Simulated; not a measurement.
# Lu2N6C3, a composed functional: a self-consistent calculation at fixed positions

Program: an electronic-structure code (development build), plane waves with its own PAW datasets. The cell is strained, with displaced atoms. It was generated, and needn't be a real material.

## Input

Lengths are in Å, energies in eV and positions fractional. Keys for the starting density, mixing and convergence are left out.

```yaml
crystal:
  lattice:
    - [3.155406, 1.758664, 4.817883]
    - [-3.066265, 1.763182, 4.759076]
    - [0.048484, -3.605994, 4.819623]
  atoms:
    - { symbol: Lu, position: [0.191359, 0.168867, 0.170212] }
    - { symbol: Lu, position: [0.82707, 0.827778, 0.821419] }
    - { symbol: "N", position: [0.817388, 0.418605, 0.010722] }
    - { symbol: "N", position: [0.017476, 0.810683, 0.404297] }
    - { symbol: "N", position: [0.413943, 0.008419, 0.820094] }
    - { symbol: "N", position: [0.999967, 0.593941, 0.183368] }
    - { symbol: "N", position: [0.589059, 0.168233, 0.99406] }
    - { symbol: "N", position: [0.182877, 0.002136, 0.583543] }
    - { symbol: C, position: [0.295579, 0.998367, 0.701712] }
    - { symbol: C, position: [0.698098, 0.304031, 0.998496] }
    - { symbol: C, position: [0.987477, 0.716607, 0.295783] }
kpoints:
  mp_grid: { grid: [4, 4, 4], shift: [0.5, 0.0, 0.0] }
magnetization:
  spin_polarized: false
scf:
  occupations: { method: fermi_dirac }
  lower_state_search: "off"
hamiltonian:
  pseudopotentials: { kind: paw }
  xc: { exchange: { pbe: 0.78, rpbe: 0.22 }, correlation: pbe }
basis:
  ecutwfc: 420
```

## Result

- Free energy: -32536.4475 eV per cell, -2957.8589 eV per atom (its zero depends on the PAW datasets)
- Energy extrapolated to zero smearing: -32536.4475 eV per cell
- Valence electrons: 92
- k-points at the start of the run: 32
- Spin: not polarised

Electrons near each atom are the smooth valence density's integral over a sphere (radii in Å: Lu 1.40, N 1.02, C 1.06). The spheres may overlap, only waves up to 11 Å⁻¹ are summed, and the values aren't ionic charges.

| Atom | Electrons |
|---|---|
| Lu 1 | 23.16 |
| Lu 2 | 23.13 |
| N 3 | 5.38 |
| N 4 | 5.61 |
| N 5 | 5.38 |
| N 6 | 5.56 |
| N 7 | 5.39 |
| N 8 | 5.52 |
| C 9 | 5.32 |
| C 10 | 5.07 |
| C 11 | 5.82 |

Long-wave Fourier components of the smooth valence density, as its integral over the cell times exp(-iG·r), in electrons:

| h k l | d, Å | Re | Im |
|---|---|---|---|
| 1 0 0 | 5.056 | 23.8 | -1.25 |
| 0 0 1 | 5.048 | 25.8 | 0.02 |
| 0 1 0 | 5.007 | 26.9 | 0.66 |
| 1 1 1 | 4.798 | -30.1 | 0.86 |
| 1 0 1 | 4.359 | -26.8 | 0.65 |
| 0 1 1 | 4.287 | -23.2 | -0.47 |
| 1 1 0 | 4.278 | -26.1 | 1.39 |
| 1 -1 0 | 3.110 | 22.8 | -22.8 |
| 0 1 -1 | 3.103 | 22.6 | -20.0 |
| 1 0 -1 | 3.100 | 22.7 | 17.6 |
| 2 1 1 | 3.006 | -4.44 | 0.40 |
| 1 1 2 | 3.005 | -7.52 | -0.68 |
| 1 2 1 | 2.962 | -7.44 | 1.47 |
| 1 -1 1 | 2.657 | 1.46 | -0.42 |

This state isn't known to be the ground state.
